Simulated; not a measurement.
# SiInAg2, PBEsol: a self-consistent calculation at fixed positions

Program: an electronic-structure code (development build), plane waves with its own PAW datasets. The cell is a known structure type with other elements put in, then strained and with its atoms displaced. It was generated, and needn't be a real material.

## Input

Lengths are in Å, energies in eV and positions fractional. Keys for the starting density, mixing and convergence are left out.

```yaml
crystal:
  lattice:
    - [0.071901, 3.290841, 3.362347]
    - [3.423703, 0.023642, 3.410606]
    - [3.369692, 3.285089, 0.077653]
  atoms:
    - { symbol: Si, position: [0.521145, 0.442558, 0.505788] }
    - { symbol: In, position: [0.956118, 0.049503, 0.014354] }
    - { symbol: Ag, position: [0.260324, 0.272226, 0.251732] }
    - { symbol: Ag, position: [0.779126, 0.729671, 0.730394] }
kpoints:
  mp_grid: { grid: [5, 5, 5], shift: [0.5, 0.0, 0.0] }
magnetization:
  spin_polarized: false
scf:
  occupations: { method: fermi_dirac, width: 0.0127 }
  lower_state_search: "off"
hamiltonian:
  pseudopotentials: { kind: paw }
  xc: pbesol
basis:
  ecutwfc: 420
```

## Result

- Free energy: -21190.1268 eV per cell, -5297.5317 eV per atom (its zero depends on the PAW datasets)
- Energy extrapolated to zero smearing: -21190.1266 eV per cell
- Valence electrons: 55
- k-points at the start of the run: 63
- Spin: not polarised

Electrons near each atom are the smooth valence density's integral over a sphere (radii in Å: Si 1.40, In 1.40, Ag 1.40). The spheres may overlap, only waves up to 11 Å⁻¹ are summed, and the values aren't ionic charges.

| Atom | Electrons |
|---|---|
| Si 1 | 3.04 |
| In 2 | 11.59 |
| Ag 3 | 18.13 |
| Ag 4 | 18.13 |

Long-wave Fourier components of the smooth valence density, as its integral over the cell times exp(-iG·r), in electrons:

| h k l | d, Å | Re | Im |
|---|---|---|---|
| 1 1 1 | 3.908 | 11.4 | -1.80 |
| 0 1 0 | 3.871 | 3.07 | -3.39 |
| 1 0 0 | 3.799 | 8.61 | 2.48 |
| 0 0 1 | 3.790 | 5.26 | -0.86 |
| 0 1 1 | 3.359 | -17.7 | -4.14 |
| 1 1 0 | 3.346 | -17.2 | 3.54 |
| 1 0 1 | 3.276 | -17.4 | 3.10 |
| 1 2 1 | 2.416 | 25.8 | -3.97 |
| 1 1 2 | 2.351 | 25.9 | -1.55 |
| 2 1 1 | 2.351 | 25.9 | -3.10 |
| 1 -1 0 | 2.339 | 24.7 | 0.74 |
| 0 1 -1 | 2.331 | 25.9 | -2.42 |
| 1 0 -1 | 2.327 | 25.2 | -1.55 |
| 1 2 2 | 2.046 | -1.61 | -2.35 |

This state isn't known to be the ground state.
